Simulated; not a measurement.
# Tb2As2, PBE: a self-consistent calculation at fixed positions

Program: an electronic-structure code (development build), plane waves with its own PAW datasets. The cell is a known structure type with other elements put in, at an estimated volume. It was generated, and needn't be a real material.

## Input

Lengths are in Å, energies in eV and positions fractional. Keys for the starting density, mixing and convergence are left out.

```yaml
crystal:
  lattice:
    - [0.0, 2.94076025, 2.94076025]
    - [5.88152049, 0.0, 5.88152049]
    - [2.94076025, 2.94076025, 0.0]
  atoms:
    - { symbol: Tb, position: [0.5, 0.25, 0.5], spin: 6.0 }
    - { symbol: Tb, position: [0.5, 0.75, 0.5], spin: -6.0 }
    - { symbol: As, position: [0.0, 0.0, 0.0] }
    - { symbol: As, position: [0.0, 0.5, 0.0] }
kpoints:
  mp_grid: { grid: [5, 3, 5], shift: [0.0, 0.0, 0.0] }
magnetization:
  spin_polarized: true
scf:
  occupations: { method: fermi_dirac }
hamiltonian:
  pseudopotentials: { kind: paw }
  xc: pbe
basis:
  ecutwfc: 420
```

## Result

- Free energy: -29605.7984 eV per cell, -7401.4496 eV per atom (its zero depends on the PAW datasets)
- Energy extrapolated to zero smearing: -29605.6598 eV per cell
- Valence electrons: 68
- k-points at the start of the run: 24
- Spin: collinear
- Total spin moment of the cell: about 0.0 μB

Electrons near each atom are the smooth valence density's integral over a sphere (radii in Å: Tb 1.40, As 1.40). The spheres may overlap, only waves up to 11 Å⁻¹ are summed, and the values aren't ionic charges. The spin moments are the program's own, from other spheres that don't overlap.

| Atom | Electrons | Spin moment, μB |
|---|---|---|
| Tb 1 | 16.71 | 5.87 |
| Tb 2 | 16.71 | -5.87 |
| As 3 | 14.22 | 0.00 |
| As 4 | 14.22 | 0.00 |

Long-wave Fourier components of the smooth valence density, as its integral over the cell times exp(-iG·r), in electrons:

| h k l | d, Å | Re | Im |
|---|---|---|---|
| 1 0 0 | 3.396 | -3.23 | 0.00 |
| 1 2 1 | 3.396 | -3.23 | 0.00 |
| 0 0 1 | 3.396 | -3.23 | 0.00 |
| 0 2 0 | 3.396 | -3.24 | 0.00 |
| 0 2 1 | 2.941 | 42.6 | 0.00 |
| 1 0 1 | 2.941 | 42.6 | 0.00 |
| 1 2 0 | 2.941 | 42.6 | 0.00 |
| 1 0 -1 | 2.079 | 30.8 | 0.00 |
| 1 2 2 | 2.079 | 30.8 | 0.00 |
| 2 2 1 | 2.079 | 30.8 | 0.00 |
| 1 4 1 | 2.079 | 30.8 | 0.00 |
| 1 -2 0 | 2.079 | 30.8 | 0.00 |
| 0 2 -1 | 2.079 | 30.8 | 0.00 |
| 0 2 2 | 1.773 | -0.40 | 0.00 |

This state isn't known to be the ground state. An open f shell has many self-consistent states, and a run often ends in a higher one.
